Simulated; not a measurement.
# Ni2F4, r2SCAN: a self-consistent calculation at fixed positions

Program: an electronic-structure code (development build), plane waves with its own PAW datasets. The cell is a known structure type with other elements put in, at an estimated volume. It was generated, and needn't be a real material.

## Input

Lengths are in Å, energies in eV and positions fractional. Keys for the starting density, mixing and convergence are left out.

```yaml
crystal:
  lattice:
    - [4.71956103, 0.0, 0.0]
    - [0.0, 4.71956103, 0.0]
    - [0.0, 0.0, 3.10241136]
  atoms:
    - { symbol: Ni, position: [0.0, 0.0, 0.0], spin: 2.0 }
    - { symbol: Ni, position: [0.5, 0.5, 0.5], spin: -2.0 }
    - { symbol: F, position: [0.304, 0.304, 0.0] }
    - { symbol: F, position: [0.696, 0.696, 0.0] }
    - { symbol: F, position: [0.804, 0.196, 0.5] }
    - { symbol: F, position: [0.196, 0.804, 0.5] }
kpoints:
  mp_grid: { grid: [4, 4, 6], shift: [0.0, 0.0, 0.0] }
magnetization:
  spin_polarized: true
scf:
  occupations: { method: fermi_dirac }
hamiltonian:
  pseudopotentials: { kind: paw }
  xc: r2scan
basis:
  ecutwfc: 500
```

## Result

- Free energy: -14931.4907 eV per cell, -2488.5818 eV per atom (its zero depends on the PAW datasets)
- Energy extrapolated to zero smearing: -14931.4907 eV per cell
- Valence electrons: 64
- k-points at the start of the run: 28
- Spin: collinear
- Total spin moment of the cell: about 0.0 μB

Electrons near each atom are the smooth valence density's integral over a sphere (radii in Å: Ni 1.38, F 0.96). The spheres may overlap, only waves up to 11 Å⁻¹ are summed, and the values aren't ionic charges. The spin moments are the program's own, from other spheres that don't overlap.

| Atom | Electrons | Spin moment, μB |
|---|---|---|
| Ni 1 | 17.48 | 1.72 |
| Ni 2 | 17.48 | -1.72 |
| F 3 | 6.76 | -0.04 |
| F 4 | 6.76 | -0.04 |
| F 5 | 6.76 | 0.04 |
| F 6 | 6.76 | 0.04 |

Long-wave Fourier components of the smooth valence density, as its integral over the cell times exp(-iG·r), in electrons:

| h k l | d, Å | Re | Im |
|---|---|---|---|
| 1 1 0 | 3.337 | 30.5 | 0.00 |
| 1 -1 0 | 3.337 | 30.5 | 0.00 |
| 0 1 1 | 2.592 | 18.3 | 0.00 |
| 0 1 -1 | 2.592 | 18.3 | 0.00 |
| 1 0 1 | 2.592 | 18.3 | 0.00 |
| 1 0 -1 | 2.592 | 18.3 | 0.00 |
| 0 2 0 | 2.360 | 9.13 | 0.00 |
| 2 0 0 | 2.360 | 9.13 | 0.00 |
| 1 1 1 | 2.272 | -16.1 | 0.00 |
| 1 1 -1 | 2.272 | -16.1 | 0.00 |
| 1 -1 1 | 2.272 | 16.1 | 0.00 |
| 1 -1 -1 | 2.272 | 16.1 | 0.00 |
| 1 2 0 | 2.111 | 10.0 | 0.00 |
| 1 -2 0 | 2.111 | -10.0 | 0.00 |

This state isn't known to be the ground state.
